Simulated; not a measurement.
# Fe2O2Cl2, r2SCAN +U: a self-consistent calculation at fixed positions

Program: an electronic-structure code (development build), plane waves with its own PAW datasets. The cell matches entry 1010309 of the Crystallography Open Database, at 1.001 times its volume per atom.

## Input

Lengths are in Å, energies in eV and positions fractional. Keys for the starting density, mixing and convergence are left out.

```yaml
crystal:
  lattice:
    - [3.75161028, 0.0, 0.0]
    - [0.0, 7.9534138, 0.0]
    - [0.0, 0.0, 3.30141705]
  atoms:
    - { symbol: Fe, position: [0.0, 0.097, 0.5] }
    - { symbol: Fe, position: [0.5, 0.903, 0.0] }
    - { symbol: O, position: [0.0, 0.917, 0.0] }
    - { symbol: O, position: [0.5, 0.083, 0.5] }
    - { symbol: Cl, position: [0.0, 0.305, 0.0] }
    - { symbol: Cl, position: [0.5, 0.695, 0.5] }
kpoints:
  mp_grid: { grid: [5, 3, 5], shift: [0.5, 0.5, 0.5] }
magnetization:
  spin_polarized: true
scf:
  occupations: { method: fermi_dirac }
hamiltonian:
  pseudopotentials: { kind: paw }
  xc: r2scan
  hubbard:
    projectors: all-electron-ortho-atomic
    sites: [{ species: Fe, l: d, u_eff: 4.86 }]
basis:
  ecutwfc: 500
```

## Result

- Free energy: -12274.8519 eV per cell, -2045.8087 eV per atom (its zero depends on the PAW datasets)
- Energy extrapolated to zero smearing: -12274.8519 eV per cell
- Valence electrons: 58
- k-points at the start of the run: 18
- Spin: collinear
- Total spin moment of the cell: about 10.0 μB

Electrons near each atom are the smooth valence density's integral over a sphere (radii in Å: Fe 1.40, O 0.95, Cl 1.28). The spheres may overlap, only waves up to 11 Å⁻¹ are summed, and the values aren't ionic charges. The spin moments are the program's own, from other spheres that don't overlap.

| Atom | Electrons | Spin moment, μB |
|---|---|---|
| Fe 1 | 15.79 | 3.90 |
| Fe 2 | 15.79 | 3.90 |
| O 3 | 5.82 | 0.37 |
| O 4 | 5.82 | 0.37 |
| Cl 5 | 6.30 | 0.21 |
| Cl 6 | 6.30 | 0.21 |

Long-wave Fourier components of the smooth valence density, as its integral over the cell times exp(-iG·r), in electrons:

| h k l | d, Å | Re | Im |
|---|---|---|---|
| 0 1 0 | 7.953 | 30.1 | 0.00 |
| 0 2 0 | 3.977 | 6.47 | 0.00 |
| 1 1 0 | 3.393 | 0.00 | -16.3 |
| 1 -1 0 | 3.393 | 0.00 | 16.3 |
| 0 1 1 | 3.049 | 0.00 | 10.5 |
| 0 1 -1 | 3.049 | 0.00 | 10.5 |
| 1 2 0 | 2.729 | 0.00 | -8.75 |
| 1 -2 0 | 2.729 | 0.00 | 8.75 |
| 0 3 0 | 2.651 | -0.34 | 0.00 |
| 0 2 1 | 2.540 | 0.00 | 29.1 |
| 0 2 -1 | 2.540 | 0.00 | 29.1 |
| 1 0 1 | 2.478 | -6.88 | 0.00 |
| 1 0 -1 | 2.478 | -6.88 | 0.00 |
| 1 1 1 | 2.366 | -10.7 | 0.00 |

This state isn't known to be the ground state.
